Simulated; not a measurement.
# Cu5Zr, r2SCANh: a self-consistent calculation at fixed positions

Program: an electronic-structure code (development build), plane waves with its own PAW datasets. The cell is a known structure type with other elements put in, then strained and with its atoms displaced. It was generated, and needn't be a real material.

## Input

Lengths are in Å, energies in eV and positions fractional. Keys for the starting density, mixing and convergence are left out.

```yaml
crystal:
  lattice:
    - [2.4374, 4.175744, 0.04871]
    - [-2.360157, 4.131148, 0.109851]
    - [-0.050505, 0.07562, 4.042356]
  atoms:
    - { symbol: Cu, position: [0.337977, 0.31774, 0.987235] }
    - { symbol: Cu, position: [0.635453, 0.676615, 0.999141] }
    - { symbol: Cu, position: [0.478966, 0.534284, 0.472329] }
    - { symbol: Cu, position: [0.473997, 0.039321, 0.531323] }
    - { symbol: Cu, position: [0.003544, 0.462947, 0.539176] }
    - { symbol: Zr, position: [0.977382, 0.027386, 0.005301] }
kpoints:
  mp_grid: { grid: [3, 3, 3], shift: [0, 0, 0] }
magnetization:
  spin_polarized: false
scf:
  occupations: { method: methfessel_paxton, width: 0.0234 }
hamiltonian:
  pseudopotentials: { kind: paw }
  xc: r2scanh
basis:
  ecutwfc: 500
```

## Result

The hybrid ran on the mesh above. Its free energy and density were then corrected to a 4×5×5 mesh, by adding the change that an r2SCAN run showed between the two meshes.

- Free energy: -37345.8392 eV per cell, -6224.3065 eV per atom (its zero depends on the PAW datasets)
- Valence electrons: 107
- k-points at the start of the run: 14
- Spin: not polarised

Electrons near each atom are the smooth valence density's integral over a sphere (radii in Å: Cu 1.40, Zr 1.40). The spheres may overlap, only waves up to 11 Å⁻¹ are summed, and the values aren't ionic charges.

| Atom | Electrons |
|---|---|
| Cu 1 | 19.13 |
| Cu 2 | 19.07 |
| Cu 3 | 19.05 |
| Cu 4 | 19.16 |
| Cu 5 | 19.09 |
| Zr 6 | 9.87 |

Long-wave Fourier components of the smooth valence density, as its integral over the cell times exp(-iG·r), in electrons:

| h k l | d, Å | Re | Im |
|---|---|---|---|
| 1 0 0 | 4.188 | -27.7 | -5.71 |
| 1 1 0 | 4.151 | -23.5 | -5.27 |
| 0 1 0 | 4.118 | -22.4 | -5.92 |
| 0 0 1 | 4.039 | -7.52 | 5.49 |
| 1 1 1 | 2.951 | 5.19 | -8.35 |
| 0 1 1 | 2.945 | 10.0 | 3.60 |
| 1 0 -1 | 2.912 | 1.38 | 1.51 |
| 1 0 1 | 2.902 | 3.69 | 6.27 |
| 1 1 -1 | 2.841 | 6.13 | 10.8 |
| 0 1 -1 | 2.826 | 3.75 | 1.43 |
| 2 1 0 | 2.417 | 16.7 | 3.16 |
| 1 -1 0 | 2.398 | 17.1 | 5.48 |
| 1 2 0 | 2.377 | 16.7 | 15.7 |
| 2 0 0 | 2.094 | 30.8 | 6.14 |

This state isn't known to be the ground state.
